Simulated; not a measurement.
# Sn2Li2Mg2Pd2, PBE: a self-consistent calculation at fixed positions

Program: an electronic-structure code (development build), plane waves with its own PAW datasets. The cell is strained, with displaced atoms. It was generated, and needn't be a real material.

## Input

Lengths are in Å, energies in eV and positions fractional. Keys for the starting density, mixing and convergence are left out.

```yaml
crystal:
  lattice:
    - [-3.226265, -0.031159, 3.206236]
    - [3.20161, 0.022379, 3.181582]
    - [0.053538, 6.577525, -0.008779]
  atoms:
    - { symbol: Sn, position: [0.97861, 0.009769, 0.039361] }
    - { symbol: Sn, position: [0.506351, 0.46637, 0.460659] }
    - { symbol: Li, position: [0.999922, 0.504413, 0.752685] }
    - { symbol: Li, position: [0.482086, 0.984079, 0.230903] }
    - { symbol: Mg, position: [0.976341, 0.959748, 0.553968] }
    - { symbol: Mg, position: [0.510491, 0.589601, 0.99538] }
    - { symbol: Pd, position: [0.022591, 0.441311, 0.240446] }
    - { symbol: Pd, position: [0.51225, 0.9282, 0.739374] }
kpoints:
  mp_grid: { grid: [4, 4, 3], shift: [0.5, 0.0, 0.0] }
magnetization:
  spin_polarized: false
scf:
  occupations: { method: fermi_dirac }
  lower_state_search: "off"
hamiltonian:
  pseudopotentials: { kind: paw }
  xc: pbe
basis:
  ecutwfc: 420
```

## Result

- Free energy: -30253.6969 eV per cell, -3781.7121 eV per atom (its zero depends on the PAW datasets)
- Energy extrapolated to zero smearing: -30253.6583 eV per cell
- Valence electrons: 90
- k-points at the start of the run: 24
- Spin: not polarised

Electrons near each atom are the smooth valence density's integral over a sphere (radii in Å: Sn 1.40, Li 1.40, Mg 1.40, Pd 1.40). The spheres may overlap, only waves up to 11 Å⁻¹ are summed, and the values aren't ionic charges.

| Atom | Electrons |
|---|---|
| Sn 1 | 12.49 |
| Sn 2 | 12.36 |
| Li 3 | 2.81 |
| Li 4 | 3.04 |
| Mg 5 | 9.08 |
| Mg 6 | 9.28 |
| Pd 7 | 17.54 |
| Pd 8 | 17.44 |

Long-wave Fourier components of the smooth valence density, as the integral over the cell of the density times exp(-iG·r), in electrons:

| h k l | d, Å | Re | Im |
|---|---|---|---|
| 0 0 1 | 6.577 | 0.77 | -2.70 |
| 1 0 0 | 4.548 | -0.31 | 2.44 |
| 0 1 0 | 4.513 | 0.79 | 5.06 |
| 1 0 -1 | 3.765 | 8.39 | 20.5 |
| 0 1 1 | 3.738 | -8.61 | 25.9 |
| 1 0 1 | 3.717 | 1.88 | -20.2 |
| 0 1 -1 | 3.705 | 15.5 | -19.7 |
| 0 0 2 | 3.288 | -0.07 | -7.82 |
| 1 -1 0 | 3.213 | 5.33 | 14.5 |
| 1 1 0 | 3.194 | 2.47 | -6.98 |
| 1 -1 -1 | 2.906 | -0.40 | 8.57 |
| 1 1 -1 | 2.876 | -1.38 | -6.29 |
| 1 1 1 | 2.870 | 0.28 | -8.39 |
| 1 -1 1 | 2.869 | -0.64 | 6.18 |

This state isn't known to be the ground state.
